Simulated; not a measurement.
# LiCs2F6Ga, LDA: a self-consistent calculation at fixed positions

Program: an electronic-structure code (development build), plane waves with its own PAW datasets. The cell is a slab in vacuum. It was generated, and needn't be a real material.

## Input

Lengths are in Å, energies in eV and positions fractional. Keys for the starting density, mixing and convergence are left out.

```yaml
crystal:
  lattice:
    - [6.26899, 0.0, 0.0]
    - [-0.022603, 5.111791, 0.0]
    - [0.0, 0.0, 18.098642]
  atoms:
    - { symbol: Li, position: [0.259013, 0.512454, 0.146324] }
    - { symbol: Cs, position: [0.759307, 0.2451, 0.250628] }
    - { symbol: Cs, position: [0.743632, 0.718744, 0.045244] }
    - { symbol: F, position: [0.45706, 0.754852, 0.195839] }
    - { symbol: F, position: [0.243886, 0.789421, 0.059456] }
    - { symbol: F, position: [0.031817, 0.767904, 0.191385] }
    - { symbol: F, position: [0.24448, 0.255745, 0.22816] }
    - { symbol: F, position: [0.031853, 0.249745, 0.105736] }
    - { symbol: F, position: [0.469219, 0.251338, 0.10872] }
    - { symbol: Ga, position: [0.244966, 0.00162, 0.146565] }
kpoints:
  mp_grid: { grid: [3, 4, 1], shift: [0.5, 0.0, 0.0] }
magnetization:
  spin_polarized: false
scf:
  occupations: { method: fermi_dirac }
  lower_state_search: "off"
hamiltonian:
  pseudopotentials: { kind: paw }
  xc: lda
basis:
  ecutwfc: 420
```

## Result

- Free energy: -19691.1472 eV per cell, -1969.1147 eV per atom (its zero depends on the PAW datasets)
- Energy extrapolated to zero smearing: -19691.1472 eV per cell
- Valence electrons: 76
- k-points at the start of the run: 7
- Spin: not polarised

Electrons near each atom are the smooth valence density's integral over a sphere (radii in Å: Li 1.40, Cs 1.40, F 0.96, Ga 1.40). The spheres may overlap, only waves up to 11 Å⁻¹ are summed, and the values aren't ionic charges.

| Atom | Electrons |
|---|---|
| Li 1 | 3.59 |
| Cs 2 | 6.66 |
| Cs 3 | 6.65 |
| F 4 | 6.65 |
| F 5 | 6.67 |
| F 6 | 6.66 |
| F 7 | 6.67 |
| F 8 | 6.66 |
| F 9 | 6.66 |
| Ga 10 | 12.66 |

Long-wave Fourier components of the smooth valence density, as its integral over the cell times exp(-iG·r), in electrons:

| h k l | d, Å | Re | Im |
|---|---|---|---|
| 0 0 1 | 18.099 | 41.1 | -55.0 |
| 0 0 2 | 9.049 | -14.3 | -47.7 |
| 1 0 0 | 6.269 | 0.94 | -20.1 |
| 0 0 3 | 6.033 | -25.8 | -8.93 |
| 1 0 1 | 5.924 | -15.9 | -13.2 |
| 1 0 -1 | 5.924 | 16.8 | -11.7 |
| 1 0 2 | 5.153 | -20.5 | 5.28 |
| 1 0 -2 | 5.153 | 20.0 | 6.46 |
| 0 1 0 | 5.112 | 9.88 | -0.32 |
| 0 1 1 | 4.919 | 1.63 | -3.10 |
| 0 1 -1 | 4.919 | 10.0 | 12.5 |
| 0 0 4 | 4.525 | -6.79 | 5.60 |
| 0 1 2 | 4.451 | -1.40 | -1.21 |
| 0 1 -2 | 4.451 | -3.69 | 16.7 |

This state isn't known to be the ground state.
